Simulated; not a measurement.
# Mo4Sn4Sr4, LDA: a self-consistent calculation at fixed positions

Program: an electronic-structure code (development build), plane waves with its own PAW datasets. The cell is a known structure type with other elements put in, at an estimated volume. It was generated, and needn't be a real material.

## Input

Lengths are in Å, energies in eV and positions fractional. Keys for the starting density, mixing and convergence are left out.

```yaml
crystal:
  lattice:
    - [8.120471, 0.0, 0.0]
    - [0.0, 4.884195, 0.0]
    - [0.0, 0.0, 8.686323]
  atoms:
    - { symbol: Mo, position: [0.644, 0.25, 0.066] }
    - { symbol: Mo, position: [0.856, 0.75, 0.566] }
    - { symbol: Mo, position: [0.144, 0.25, 0.434] }
    - { symbol: Mo, position: [0.356, 0.75, 0.934] }
    - { symbol: Sn, position: [0.278, 0.25, 0.108] }
    - { symbol: Sn, position: [0.222, 0.75, 0.608] }
    - { symbol: Sn, position: [0.778, 0.25, 0.392] }
    - { symbol: Sn, position: [0.722, 0.75, 0.892] }
    - { symbol: Sr, position: [0.511, 0.25, 0.688] }
    - { symbol: Sr, position: [0.989, 0.75, 0.188] }
    - { symbol: Sr, position: [0.011, 0.25, 0.812] }
    - { symbol: Sr, position: [0.489, 0.75, 0.312] }
kpoints:
  mp_grid: { grid: [3, 4, 2], shift: [0.5, 0.5, 0.5] }
magnetization:
  spin_polarized: false
scf:
  occupations: { method: fermi_dirac }
  lower_state_search: "off"
hamiltonian:
  pseudopotentials: { kind: paw }
  xc: lda
basis:
  ecutwfc: 420
```

## Result

- Free energy: -56661.8980 eV per cell, -4721.8248 eV per atom (its zero depends on the PAW datasets)
- Energy extrapolated to zero smearing: -56661.5871 eV per cell
- Valence electrons: 152
- k-points at the start of the run: 4
- Spin: not polarised

Electrons near each atom are the smooth valence density's integral over a sphere (radii in Å: Mo 1.40, Sn 1.40, Sr 1.40). The spheres may overlap, only waves up to 11 Å⁻¹ are summed, and the values aren't ionic charges.

| Atom | Electrons |
|---|---|
| Mo 1 | 12.30 |
| Mo 2 | 12.30 |
| Mo 3 | 12.30 |
| Mo 4 | 12.30 |
| Sn 5 | 12.34 |
| Sn 6 | 12.34 |
| Sn 7 | 12.34 |
| Sn 8 | 12.34 |
| Sr 9 | 8.05 |
| Sr 10 | 8.05 |
| Sr 11 | 8.05 |
| Sr 12 | 8.05 |

Long-wave Fourier components of the smooth valence density, as its integral over the cell times exp(-iG·r), in electrons:

| h k l | d, Å | Re | Im |
|---|---|---|---|
| 1 0 1 | 5.932 | -21.5 | 0.00 |
| 1 0 -1 | 5.932 | -21.5 | 0.00 |
| 0 0 2 | 4.343 | 18.3 | 0.00 |
| 0 1 1 | 4.257 | -18.9 | 0.00 |
| 0 1 -1 | 4.257 | 18.9 | 0.00 |
| 2 0 0 | 4.060 | -23.0 | 0.00 |
| 1 0 2 | 3.830 | -14.7 | 0.00 |
| 1 0 -2 | 3.830 | 14.7 | 0.00 |
| 1 1 1 | 3.771 | -3.31 | 0.00 |
| 1 1 -1 | 3.771 | -3.31 | 0.00 |
| 1 -1 1 | 3.771 | 3.31 | 0.00 |
| 1 -1 -1 | 3.771 | 3.31 | 0.00 |
| 2 0 1 | 3.678 | -3.22 | 0.00 |
| 2 0 -1 | 3.678 | 3.22 | 0.00 |

This state isn't known to be the ground state.
